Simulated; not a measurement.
# MoFeSr2O6, PBE: a self-consistent calculation at fixed positions

Program: an electronic-structure code (development build), plane waves with its own PAW datasets. The cell is a known structure type with other elements put in, then strained and with its atoms displaced. It was generated, and needn't be a real material.

## Input

Lengths are in Å, energies in eV and positions fractional. Keys for the starting density, mixing and convergence are left out.

```yaml
crystal:
  lattice:
    - [0.131284, 4.049733, 4.061241]
    - [4.240207, 0.037181, 4.155345]
    - [4.136577, 4.040207, 0.14081]
  atoms:
    - { symbol: Mo, position: [0.003258, 0.998617, 0.999978] }
    - { symbol: Fe, position: [0.503939, 0.495024, 0.490131] }
    - { symbol: Sr, position: [0.270037, 0.240014, 0.24824] }
    - { symbol: Sr, position: [0.758583, 0.731904, 0.752873] }
    - { symbol: O, position: [0.745873, 0.236942, 0.257128] }
    - { symbol: O, position: [0.24612, 0.74762, 0.251982] }
    - { symbol: O, position: [0.262596, 0.756545, 0.738251] }
    - { symbol: O, position: [0.749725, 0.23754, 0.769097] }
    - { symbol: O, position: [0.261186, 0.229153, 0.752912] }
    - { symbol: O, position: [0.739021, 0.745074, 0.25736] }
kpoints:
  mp_grid: { grid: [4, 4, 4], shift: [0.0, 0.0, 0.0] }
magnetization:
  spin_polarized: false
scf:
  occupations: { method: tetrahedron }
  lower_state_search: "off"
hamiltonian:
  pseudopotentials: { kind: paw }
  xc: pbe
basis:
  ecutwfc: 420
```

## Result

- Free energy: -19936.1355 eV per cell, -1993.6135 eV per atom (its zero depends on the PAW datasets)
- Valence electrons: 86
- k-points at the start of the run: 36
- Spin: not polarised

Electrons near each atom are the smooth valence density's integral over a sphere (radii in Å: Mo 1.40, Fe 1.40, Sr 1.40, O 0.95). The spheres may overlap, only waves up to 11 Å⁻¹ are summed, and the values aren't ionic charges.

| Atom | Electrons |
|---|---|
| Mo 1 | 13.04 |
| Fe 2 | 15.93 |
| Sr 3 | 7.98 |
| Sr 4 | 7.97 |
| O 5 | 5.64 |
| O 6 | 5.66 |
| O 7 | 5.61 |
| O 8 | 5.66 |
| O 9 | 5.65 |
| O 10 | 5.63 |

Long-wave Fourier components of the smooth valence density, as the integral over the cell of the density times exp(-iG·r), in electrons:

| h k l | d, Å | Re | Im |
|---|---|---|---|
| 1 1 1 | 4.807 | -1.53 | -1.02 |
| 0 1 0 | 4.749 | -1.93 | -0.25 |
| 1 0 0 | 4.607 | -4.88 | 0.19 |
| 0 0 1 | 4.592 | -3.19 | -0.89 |
| 0 1 1 | 4.117 | 20.5 | 0.17 |
| 1 1 0 | 4.033 | 20.5 | -0.29 |
| 1 0 1 | 4.026 | 20.6 | 1.54 |
| 1 2 1 | 2.968 | 18.9 | 0.80 |
| 1 1 2 | 2.888 | 18.3 | 1.88 |
| 1 -1 0 | 2.870 | 18.0 | -2.39 |
| 2 1 1 | 2.865 | 18.1 | -1.21 |
| 0 1 -1 | 2.833 | 18.0 | -1.41 |
| 1 0 -1 | 2.802 | 17.7 | -1.07 |
| 1 2 2 | 2.521 | -3.90 | -1.71 |

This state isn't known to be the ground state. Spin polarisation was switched off, and a magnetic state may lie much lower.
